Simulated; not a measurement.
# Cm2Cl6, PBE: a self-consistent calculation at fixed positions

Program: an electronic-structure code (development build), plane waves with its own PAW datasets. The cell is disordered. It was generated, and needn't be a real material.

## Input

Lengths are in Å, energies in eV and positions fractional. Keys for the starting density, mixing and convergence are left out.

```yaml
crystal:
  lattice:
    - [5.84702, 0.526815, -0.016603]
    - [-0.362688, 7.575736, -0.486776]
    - [0.043917, -0.80898, 4.490185]
  atoms:
    - { symbol: Cm, position: [0.630591, 0.848869, 0.152843] }
    - { symbol: Cm, position: [0.092263, 0.741277, 0.615386] }
    - { symbol: Cl, position: [0.61197, 0.21586, 0.953977] }
    - { symbol: Cl, position: [0.909421, 0.476561, 0.041477] }
    - { symbol: Cl, position: [0.673516, 0.494859, 0.551263] }
    - { symbol: Cl, position: [0.283721, 0.350116, 0.352171] }
    - { symbol: Cl, position: [0.128015, 0.020571, 0.222973] }
    - { symbol: Cl, position: [0.177077, 0.192395, 0.789393] }
kpoints:
  mp_grid: { grid: [3, 3, 4], shift: [0.5, 0.5, 0.0] }
magnetization:
  spin_polarized: false
scf:
  occupations: { method: fermi_dirac }
  lower_state_search: "off"
hamiltonian:
  pseudopotentials: { kind: paw }
  xc: pbe
basis:
  ecutwfc: 420
```

## Result

- Free energy: -38858.1980 eV per cell, -4857.2748 eV per atom (its zero depends on the PAW datasets)
- Energy extrapolated to zero smearing: -38857.3926 eV per cell
- Valence electrons: 78
- k-points at the start of the run: 19
- Spin: not polarised

Electrons near each atom are the smooth valence density's integral over a sphere (radii in Å: Cm 1.40, Cl 1.28). The spheres may overlap, only waves up to 11 Å⁻¹ are summed, and the values aren't ionic charges.

| Atom | Electrons |
|---|---|
| Cm 1 | 15.37 |
| Cm 2 | 15.37 |
| Cl 3 | 6.13 |
| Cl 4 | 6.16 |
| Cl 5 | 6.12 |
| Cl 6 | 6.15 |
| Cl 7 | 6.17 |
| Cl 8 | 6.15 |

Long-wave Fourier components of the smooth valence density, as its integral over the cell times exp(-iG·r), in electrons:

| h k l | d, Å | Re | Im |
|---|---|---|---|
| 0 1 0 | 7.371 | 1.85 | 9.46 |
| 1 0 0 | 5.865 | 5.53 | -0.23 |
| 1 1 0 | 4.685 | -9.46 | 2.38 |
| 1 -1 0 | 4.500 | 2.17 | -8.39 |
| 0 0 1 | 4.429 | 1.80 | -4.33 |
| 0 1 -1 | 4.277 | 6.80 | -0.38 |
| 0 2 0 | 3.686 | -10.9 | 9.41 |
| 1 0 1 | 3.536 | -0.96 | 21.2 |
| 1 0 -1 | 3.533 | -14.4 | 2.10 |
| 1 1 -1 | 3.494 | -6.27 | -18.4 |
| 0 1 1 | 3.449 | 9.32 | -12.6 |
| 1 -1 1 | 3.419 | 11.2 | 3.21 |
| 0 2 -1 | 3.241 | -11.0 | 13.1 |
| 1 2 0 | 3.180 | -7.43 | -0.97 |

This state isn't known to be the ground state.
